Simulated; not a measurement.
# Co2O6Pb2, PBE: a self-consistent calculation at fixed positions

Program: an electronic-structure code (development build), plane waves with its own PAW datasets. The cell is a known structure type with other elements put in, at an estimated volume. It was generated, and needn't be a real material.

## Input

Lengths are in Å, energies in eV and positions fractional. Keys for the starting density, mixing and convergence are left out.

```yaml
crystal:
  lattice:
    - [0.0, 3.84491083, 3.84491083]
    - [3.84491083, 0.0, 3.84491083]
    - [3.84491083, 3.84491083, 0.0]
  atoms:
    - { symbol: Co, position: [0.0, 0.0, 0.0], spin: 5.0 }
    - { symbol: Co, position: [0.5, 0.5, 0.5], spin: 5.0 }
    - { symbol: O, position: [0.75, 0.25, 0.25] }
    - { symbol: O, position: [0.25, 0.75, 0.75] }
    - { symbol: O, position: [0.25, 0.75, 0.25] }
    - { symbol: O, position: [0.75, 0.25, 0.75] }
    - { symbol: O, position: [0.25, 0.25, 0.75] }
    - { symbol: O, position: [0.75, 0.75, 0.25] }
    - { symbol: Pb, position: [0.25, 0.25, 0.25] }
    - { symbol: Pb, position: [0.75, 0.75, 0.75] }
kpoints:
  mp_grid: { grid: [4, 4, 4], shift: [0.0, 0.0, 0.0] }
magnetization:
  spin_polarized: true
scf:
  occupations: { method: fermi_dirac }
hamiltonian:
  pseudopotentials: { kind: paw }
  xc: pbe
basis:
  ecutwfc: 420
```

## Result

- Free energy: -37463.3929 eV per cell, -3746.3393 eV per atom (its zero depends on the PAW datasets)
- Energy extrapolated to zero smearing: -37463.2705 eV per cell
- Valence electrons: 98
- k-points at the start of the run: 8
- Spin: collinear
- Total spin moment of the cell: about 5.0 μB

Electrons near each atom are the smooth valence density's integral over a sphere (radii in Å: Co 1.39, O 0.95, Pb 1.40). The spheres may overlap, only waves up to 11 Å⁻¹ are summed, and the values aren't ionic charges. The spin moments are the program's own, from other spheres that don't overlap.

| Atom | Electrons | Spin moment, μB |
|---|---|---|
| Co 1 | 17.61 | 1.73 |
| Co 2 | 17.61 | 1.73 |
| O 3 | 5.62 | 0.18 |
| O 4 | 5.62 | 0.18 |
| O 5 | 5.62 | 0.18 |
| O 6 | 5.62 | 0.18 |
| O 7 | 5.62 | 0.18 |
| O 8 | 5.62 | 0.18 |
| Pb 9 | 11.72 | 0.04 |
| Pb 10 | 11.72 | 0.04 |

Long-wave Fourier components of the smooth valence density, as the integral over the cell of the density times exp(-iG·r), in electrons:

| h k l | d, Å | Re | Im |
|---|---|---|---|
| 0 1 1 | 3.845 | 19.1 | 0.00 |
| 1 0 1 | 3.845 | 19.1 | 0.00 |
| 1 1 0 | 3.845 | 19.1 | 0.00 |
| 0 1 -1 | 2.719 | 28.5 | 0.00 |
| 1 0 -1 | 2.719 | 28.5 | 0.00 |
| 1 1 2 | 2.719 | 28.5 | 0.00 |
| 1 2 1 | 2.719 | 28.5 | 0.00 |
| 1 -1 0 | 2.719 | 28.5 | 0.00 |
| 2 1 1 | 2.719 | 28.5 | 0.00 |
| 0 0 2 | 2.220 | -10.1 | 0.00 |
| 0 2 0 | 2.220 | -10.1 | 0.00 |
| 2 0 0 | 2.220 | -10.1 | 0.00 |
| 2 2 2 | 2.220 | -10.1 | 0.00 |
| 0 2 2 | 1.923 | 43.3 | 0.00 |

This state isn't known to be the ground state.
